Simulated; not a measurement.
# Bi4Pd2O8, r2SCAN: a self-consistent calculation at fixed positions

Program: an electronic-structure code (development build), plane waves with its own PAW datasets. The cell is a slab in vacuum. It was generated, and needn't be a real material.

## Input

Lengths are in Å, energies in eV and positions fractional. Keys for the starting density, mixing and convergence are left out.

```yaml
crystal:
  lattice:
    - [8.537, 0.0, 0.0]
    - [0.052394, 5.91576, 0.0]
    - [0.0, 0.0, 20.53632343]
  atoms:
    - { symbol: Bi, position: [0.744389, 0.596521, 0.4867642] }
    - { symbol: Bi, position: [0.244202, 0.544646, 0.55006388] }
    - { symbol: Bi, position: [0.872226, 0.068333, 0.55007521] }
    - { symbol: Bi, position: [0.373849, 0.041133, 0.4924655] }
    - { symbol: Pd, position: [0.031674, 0.199584, 0.4147204] }
    - { symbol: Pd, position: [0.035367, 0.738155, 0.41390077] }
    - { symbol: O, position: [0.777329, 0.743951, 0.57726451] }
    - { symbol: O, position: [0.468568, 0.704778, 0.53302014] }
    - { symbol: O, position: [0.859197, 0.213078, 0.45814585] }
    - { symbol: O, position: [0.17363, 0.163106, 0.50244402] }
    - { symbol: O, position: [0.3353, 0.19575, 0.58609923] }
    - { symbol: O, position: [0.66489, 0.195459, 0.54646828] }
    - { symbol: O, position: [0.261181, 0.694645, 0.45168013] }
    - { symbol: O, position: [0.938077, 0.682642, 0.5059094] }
kpoints:
  mp_grid: { grid: [2, 3, 1], shift: [0.0, 0.5, 0.0] }
magnetization:
  spin_polarized: false
scf:
  occupations: { method: fermi_dirac }
  lower_state_search: "off"
hamiltonian:
  pseudopotentials: { kind: paw }
  xc: r2scan
efield:
  axis: 3
  dipole_correction: true
basis:
  ecutwfc: 500
```

## Result

- Free energy: -68143.6330 eV per cell, -4867.4024 eV per atom (its zero depends on the PAW datasets)
- Energy extrapolated to zero smearing: -68143.5490 eV per cell
- Valence electrons: 144
- k-points at the start of the run: 4
- Spin: not polarised

Electrons near each atom are the smooth valence density's integral over a sphere (radii in Å: Bi 1.40, Pd 1.40, O 0.95). The spheres may overlap, only waves up to 11 Å⁻¹ are summed, and the values aren't ionic charges.

| Atom | Electrons |
|---|---|
| Bi 1 | 13.30 |
| Bi 2 | 12.66 |
| Bi 3 | 13.12 |
| Bi 4 | 13.10 |
| Pd 5 | 17.67 |
| Pd 6 | 17.18 |
| O 7 | 5.61 |
| O 8 | 5.57 |
| O 9 | 5.83 |
| O 10 | 5.75 |
| O 11 | 5.52 |
| O 12 | 5.64 |
| O 13 | 5.57 |
| O 14 | 5.85 |

Long-wave Fourier components of the smooth valence density, as its integral over the cell times exp(-iG·r), in electrons:

| h k l | d, Å | Re | Im |
|---|---|---|---|
| 0 0 1 | 20.536 | -133 | -5.14 |
| 0 0 2 | 10.268 | 105 | 7.42 |
| 1 0 0 | 8.537 | 33.3 | -6.55 |
| 1 0 1 | 7.883 | -32.1 | -11.7 |
| 1 0 -1 | 7.883 | -24.7 | 22.5 |
| 0 0 3 | 6.845 | -66.3 | -5.40 |
| 1 0 2 | 6.564 | 21.9 | 26.1 |
| 1 0 -2 | 6.564 | 9.13 | -30.9 |
| 0 1 0 | 5.916 | 6.92 | 3.42 |
| 0 1 1 | 5.685 | -4.09 | -3.89 |
| 0 1 -1 | 5.685 | -8.19 | -3.02 |
| 1 0 3 | 5.340 | -6.36 | -32.0 |
| 1 0 -3 | 5.340 | 8.13 | 29.5 |
| 0 0 4 | 5.134 | 28.6 | -0.39 |

This state isn't known to be the ground state.
